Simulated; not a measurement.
# YK3F6, a composed functional: a self-consistent calculation at fixed positions

Program: an electronic-structure code (development build), plane waves with its own PAW datasets. The cell is a known structure type with other elements put in, then strained and with its atoms displaced. It was generated, and needn't be a real material.

## Input

Lengths are in Å, energies in eV and positions fractional. Keys for the starting density, mixing and convergence are left out.

```yaml
crystal:
  lattice:
    - [-0.004146, 6.685512, -0.001447]
    - [6.705634, -0.004146, 0.030512]
    - [3.329089, 3.34171, -4.738397]
  atoms:
    - { symbol: "Y", position: [0.99988, 0.003366, 0.996956] }
    - { symbol: K, position: [0.499225, 0.487837, 0.004909] }
    - { symbol: F, position: [0.991535, 0.284705, 0.005551] }
    - { symbol: F, position: [0.282769, 0.995068, 0.993902] }
    - { symbol: F, position: [0.008571, 0.714996, 0.000931] }
    - { symbol: F, position: [0.711365, 0.004878, 0.993764] }
    - { symbol: F, position: [0.207116, 0.203341, 0.586538] }
    - { symbol: F, position: [0.793559, 0.799543, 0.41884] }
    - { symbol: K, position: [0.741143, 0.25612, 0.487237] }
    - { symbol: K, position: [0.255277, 0.754502, 0.500217] }
kpoints:
  mp_grid: { grid: [4, 3, 4], shift: [0.0, 0.5, 0.0] }
magnetization:
  spin_polarized: false
scf:
  occupations: { method: fermi_dirac }
  lower_state_search: "off"
hamiltonian:
  pseudopotentials: { kind: paw }
  xc: { exchange: pbe, correlation: none }
basis:
  ecutwfc: 420
```

## Result

- Free energy: -13157.8920 eV per cell, -1315.7892 eV per atom (its zero depends on the PAW datasets)
- Energy extrapolated to zero smearing: -13157.8920 eV per cell
- Valence electrons: 80
- k-points at the start of the run: 26
- Spin: not polarised

Electrons near each atom are the smooth valence density's integral over a sphere (radii in Å: Y 1.40, K 1.40, F 0.96). The spheres may overlap, only waves up to 11 Å⁻¹ are summed, and the values aren't ionic charges.

| Atom | Electrons |
|---|---|
| Y 1 | 10.50 |
| K 2 | 7.76 |
| F 3 | 6.78 |
| F 4 | 6.80 |
| F 5 | 6.78 |
| F 6 | 6.77 |
| F 7 | 6.75 |
| F 8 | 6.73 |
| K 9 | 7.79 |
| K 10 | 7.78 |

Long-wave Fourier components of the smooth valence density, as its integral over the cell times exp(-iG·r), in electrons:

| h k l | d, Å | Re | Im |
|---|---|---|---|
| 0 1 0 | 5.503 | 15.6 | -0.74 |
| 1 0 1 | 5.470 | 16.2 | -0.12 |
| 1 0 0 | 5.467 | 14.6 | -0.07 |
| 0 1 1 | 5.456 | 13.9 | 0.17 |
| 0 0 1 | 4.753 | 15.9 | -0.16 |
| 1 -1 0 | 4.737 | 7.07 | -0.87 |
| 1 1 1 | 4.731 | 9.06 | -0.36 |
| 1 -1 1 | 3.367 | 6.45 | 0.60 |
| 1 1 0 | 3.364 | 8.39 | 0.16 |
| 0 2 1 | 3.353 | 35.5 | 0.47 |
| 1 -1 -1 | 3.344 | 5.81 | -0.39 |
| 1 1 2 | 3.343 | 7.40 | 1.18 |
| 2 0 1 | 3.343 | 35.4 | -0.60 |
| 0 1 -1 | 2.875 | 1.42 | -1.29 |

This state isn't known to be the ground state.
